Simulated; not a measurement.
# GeAs, a composed functional: a self-consistent calculation at fixed positions

Program: an electronic-structure code (development build), plane waves with its own PAW datasets. The cell is a slab in vacuum. It was generated, and needn't be a real material.

## Input

Lengths are in Å, energies in eV and positions fractional. Keys for the starting density, mixing and convergence are left out.

```yaml
crystal:
  lattice:
    - [3.861754, 0.0, 0.0]
    - [0.09526, -5.398495, 0.0]
    - [0.0, 0.0, 12.135732]
  atoms:
    - { symbol: Ge, position: [0.253058, 0.26715, 0.076732] }
    - { symbol: As, position: [0.201446, 0.711223, 0.067484] }
kpoints:
  mp_grid: { grid: [5, 4, 1], shift: [0.5, 0.0, 0.0] }
magnetization:
  spin_polarized: false
scf:
  occupations: { method: fermi_dirac }
  lower_state_search: "off"
hamiltonian:
  pseudopotentials: { kind: paw }
  xc: { exchange: pbe, correlation: pbe }
basis:
  ecutwfc: 420
```

## Result

- Free energy: -9148.6016 eV per cell, -4574.3008 eV per atom (its zero depends on the PAW datasets)
- Energy extrapolated to zero smearing: -9148.5737 eV per cell
- Valence electrons: 29
- k-points at the start of the run: 11
- Spin: not polarised

Electrons near each atom are the smooth valence density's integral over a sphere (radii in Å: Ge 1.40, As 1.40). The spheres may overlap, only waves up to 11 Å⁻¹ are summed, and the values aren't ionic charges.

| Atom | Electrons |
|---|---|
| Ge 1 | 12.50 |
| As 2 | 13.69 |

Long-wave Fourier components of the smooth valence density, as its integral over the cell times exp(-iG·r), in electrons:

| h k l | d, Å | Re | Im |
|---|---|---|---|
| 0 0 1 | 12.136 | 25.3 | -12.3 |
| 0 0 2 | 6.068 | 15.9 | -20.2 |
| 0 1 0 | 5.399 | -4.54 | 0.69 |
| 0 1 1 | 4.933 | -4.32 | 2.72 |
| 0 1 -1 | 4.933 | -3.63 | -1.03 |
| 0 0 3 | 4.045 | 4.80 | -22.1 |
| 0 1 2 | 4.033 | -3.01 | 4.36 |
| 0 1 -2 | 4.033 | -2.10 | -1.85 |
| 1 0 0 | 3.861 | 3.26 | -21.9 |
| 1 0 1 | 3.679 | -6.45 | -20.5 |
| 1 0 -1 | 3.679 | 12.3 | -17.9 |
| 1 0 2 | 3.258 | -13.8 | -14.6 |
| 1 0 -2 | 3.258 | 17.8 | -10.2 |
| 0 1 3 | 3.237 | -1.07 | 5.16 |

This state isn't known to be the ground state.
